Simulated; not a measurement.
# NiSnTi, r2SCAN0: a self-consistent calculation at fixed positions

Program: an electronic-structure code (development build), plane waves with its own PAW datasets. The cell matches entry 1540336 of the Crystallography Open Database, at 0.994 times its volume per atom.

## Input

Lengths are in Å, energies in eV and positions fractional. Keys for the starting density, mixing and convergence are left out.

```yaml
crystal:
  lattice:
    - [0.0, 2.96272, 2.96272]
    - [2.96272, 0.0, 2.96272]
    - [2.96272, 2.96272, 0.0]
  atoms:
    - { symbol: Ni, position: [0.5, 0.5, 0.5], spin: 2.0 }
    - { symbol: Sn, position: [0.25, 0.25, 0.25] }
    - { symbol: Ti, position: [0.0, 0.0, 0.0], spin: -1.0 }
kpoints:
  mp_grid: { grid: [5, 5, 5], shift: [0, 0, 0] }
magnetization:
  spin_polarized: true
scf:
  occupations: { method: fermi_dirac }
hamiltonian:
  pseudopotentials: { kind: paw }
  xc: r2scan0
basis:
  ecutwfc: 500
```

## Result

- Free energy: -14383.1259 eV per cell, -4794.3753 eV per atom (its zero depends on the PAW datasets)
- Energy extrapolated to zero smearing: -14383.1244 eV per cell
- Valence electrons: 44
- k-points at the start of the run: 10
- Spin: collinear
- Total spin moment of the cell: about 0.0 μB

Electrons near each atom are the smooth valence density's integral over a sphere (radii in Å: Ni 1.38, Sn 1.40, Ti 1.40). The spheres may overlap, only waves up to 11 Å⁻¹ are summed, and the values aren't ionic charges. The spin moments are the program's own, from other spheres that don't overlap.

| Atom | Electrons | Spin moment, μB |
|---|---|---|
| Ni 1 | 17.73 | 1.04 |
| Sn 2 | 12.99 | 0.05 |
| Ti 3 | 10.94 | -0.93 |

Long-wave Fourier components of the smooth valence density, as its integral over the cell times exp(-iG·r), in electrons:

| h k l | d, Å | Re | Im |
|---|---|---|---|
| 0 0 1 | 3.421 | -6.44 | -9.11 |
| 0 1 0 | 3.421 | -6.44 | -9.11 |
| 1 0 0 | 3.421 | -6.44 | -9.11 |
| 1 1 1 | 3.421 | -6.44 | 9.11 |
| 0 1 1 | 2.963 | 12.6 | 0.00 |
| 1 0 1 | 2.963 | 12.5 | 0.00 |
| 1 1 0 | 2.963 | 12.6 | 0.00 |
| 1 2 1 | 2.095 | 21.6 | 0.00 |
| 2 1 1 | 2.095 | 21.5 | 0.00 |
| 0 1 -1 | 2.095 | 21.5 | 0.00 |
| 1 0 -1 | 2.095 | 21.6 | 0.00 |
| 1 1 2 | 2.095 | 21.5 | 0.00 |
| 1 -1 0 | 2.095 | 21.5 | 0.00 |
| 0 1 2 | 1.787 | -5.31 | 4.34 |

This state isn't known to be the ground state.
